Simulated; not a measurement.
# Pb4Ni6S4, PBEsol: a self-consistent calculation at fixed positions

Program: an electronic-structure code (development build), plane waves with its own PAW datasets. The cell is strained, with displaced atoms. It was generated, and needn't be a real material.

## Input

Lengths are in Å, energies in eV and positions fractional. Keys for the starting density, mixing and convergence are left out.

```yaml
crystal:
  lattice:
    - [5.538139, -6.324741, -4.55138]
    - [0.054219, 3.241385, -4.596711]
    - [2.828324, 1.622844, 4.565034]
  atoms:
    - { symbol: Pb, position: [0.992189, 0.996525, 0.001072] }
    - { symbol: Pb, position: [0.491375, 0.504361, 0.982587] }
    - { symbol: Pb, position: [0.248487, 0.75768, 0.501931] }
    - { symbol: Pb, position: [0.744887, 0.241253, 0.492392] }
    - { symbol: Ni, position: [0.23744, 0.241338, 0.476352], spin: 2.0 }
    - { symbol: Ni, position: [0.75158, 0.742265, 0.494387], spin: 2.0 }
    - { symbol: Ni, position: [0.999782, 0.486991, 0.490617], spin: 2.0 }
    - { symbol: Ni, position: [0.506021, 0.005221, 0.509561], spin: 2.0 }
    - { symbol: Ni, position: [0.002078, 0.983341, 0.509581], spin: 2.0 }
    - { symbol: Ni, position: [0.497118, 0.498202, 0.505712], spin: 2.0 }
    - { symbol: S, position: [0.148704, 0.44027, 0.860001] }
    - { symbol: S, position: [0.64378, 0.926334, 0.868886] }
    - { symbol: S, position: [0.354812, 0.085585, 0.16055] }
    - { symbol: S, position: [0.854027, 0.572249, 0.147588] }
kpoints:
  mp_grid: { grid: [2, 4, 4], shift: [0.0, 0.5, 0.5] }
magnetization:
  spin_polarized: true
scf:
  occupations: { method: fermi_dirac }
hamiltonian:
  pseudopotentials: { kind: paw }
  xc: pbesol
basis:
  ecutwfc: 420
```

## Result

- Free energy: -85393.2749 eV per cell, -6099.5196 eV per atom (its zero depends on the PAW datasets)
- Energy extrapolated to zero smearing: -85393.1498 eV per cell
- Valence electrons: 188
- k-points at the start of the run: 16
- Spin: collinear, with every site's spin moment under 0.01 μB

Electrons near each atom are the smooth valence density's integral over a sphere (radii in Å: Pb 1.40, Ni 1.38, S 1.32). The spheres may overlap, only waves up to 11 Å⁻¹ are summed, and the values aren't ionic charges.

| Atom | Electrons |
|---|---|
| Pb 1 | 12.00 |
| Pb 2 | 11.98 |
| Pb 3 | 12.03 |
| Pb 4 | 12.03 |
| Ni 5 | 17.84 |
| Ni 6 | 17.72 |
| Ni 7 | 17.74 |
| Ni 8 | 17.68 |
| Ni 9 | 17.65 |
| Ni 10 | 17.71 |
| S 11 | 5.31 |
| S 12 | 5.31 |
| S 13 | 5.40 |
| S 14 | 5.37 |

Long-wave Fourier components of the smooth valence density, as its integral over the cell times exp(-iG·r), in electrons:

| h k l | d, Å | Re | Im |
|---|---|---|---|
| 1 0 0 | 9.050 | 1.12 | 0.03 |
| 0 1 0 | 4.834 | 0.82 | 0.20 |
| 1 0 -1 | 4.786 | -0.03 | 2.70 |
| 0 1 -1 | 4.774 | 1.81 | 0.29 |
| 0 0 1 | 4.620 | -84.4 | -1.28 |
| 1 1 -1 | 4.578 | 28.4 | -3.68 |
| 1 -1 0 | 4.566 | 28.2 | -0.30 |
| 2 0 0 | 4.525 | 27.2 | -1.89 |
| 1 1 0 | 4.015 | -5.72 | 0.97 |
| 1 -1 1 | 3.938 | -5.59 | 2.48 |
| 2 0 -1 | 3.926 | -6.26 | -0.54 |
| 1 0 1 | 3.664 | -2.11 | -2.56 |
| 2 1 -1 | 3.628 | 2.41 | 1.29 |
| 2 -1 0 | 3.590 | 1.74 | -2.36 |

This state isn't known to be the ground state.
